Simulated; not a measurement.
# TlGd, a composed functional: a self-consistent calculation at fixed positions

Program: an electronic-structure code (development build), plane waves with its own PAW datasets. The cell is a known structure type with other elements put in, at an estimated volume. It was generated, and needn't be a real material.

## Input

Lengths are in Å, energies in eV and positions fractional. Keys for the starting density, mixing and convergence are left out.

```yaml
crystal:
  lattice:
    - [0.0, 4.34301894, 0.0]
    - [4.34301894, 0.0, 0.0]
    - [2.17150947, 2.17150947, -3.52128882]
  atoms:
    - { symbol: Tl, position: [0.0, 0.0, 0.0], spin: 0.0 }
    - { symbol: Gd, position: [0.5, 0.5, 0.0], spin: 7.0 }
kpoints:
  mp_grid: { grid: [3, 3, 3], shift: [0, 0, 0] }
magnetization:
  spin_polarized: true
scf:
  occupations: { method: fermi_dirac }
hamiltonian:
  pseudopotentials: { kind: paw }
  xc:
    exchange: pbe
    correlation: pbe
    exx: { coeff: 0.195, omega: 0.277 }
basis:
  ecutwfc: 420
```

## Result

The hybrid ran on the mesh above. Its free energy and density were then corrected to a 5×5×5 mesh, by adding the change that a PBE run showed between the two meshes.

- Free energy: -20781.3176 eV per cell, -10390.6588 eV per atom (its zero depends on the PAW datasets)
- Valence electrons: 31
- k-points at the start of the run: 6
- Spin: collinear
- Total spin moment of the cell: about 8.0 μB

Electrons near each atom are the smooth valence density's integral over a sphere (radii in Å: Tl 1.40, Gd 1.40). The spheres may overlap, only waves up to 11 Å⁻¹ are summed, and the values aren't ionic charges. The spin moments are the program's own, from other spheres that don't overlap.

| Atom | Electrons | Spin moment, μB |
|---|---|---|
| Tl 1 | 11.43 | 0.16 |
| Gd 2 | 15.60 | 7.36 |

Long-wave Fourier components of the smooth valence density, as its integral over the cell times exp(-iG·r), in electrons:

| h k l | d, Å | Re | Im |
|---|---|---|---|
| 0 1 0 | 3.697 | -3.64 | 0.00 |
| 0 1 1 | 3.697 | -3.64 | 0.00 |
| 1 0 0 | 3.697 | -3.64 | 0.00 |
| 1 0 1 | 3.697 | -3.64 | 0.00 |
| 0 0 1 | 3.521 | 19.8 | 0.00 |
| 1 1 1 | 3.071 | 17.5 | 0.00 |
| 1 -1 0 | 3.071 | 17.5 | 0.00 |
| 1 1 0 | 2.314 | 12.9 | 0.00 |
| 1 1 2 | 2.314 | 12.9 | 0.00 |
| 1 -1 1 | 2.314 | 12.9 | 0.00 |
| 1 -1 -1 | 2.314 | 12.9 | 0.00 |
| 0 2 1 | 2.171 | 11.7 | 0.00 |
| 2 0 1 | 2.171 | 11.7 | 0.00 |
| 0 1 2 | 2.065 | -2.91 | 0.00 |

This state isn't known to be the ground state.
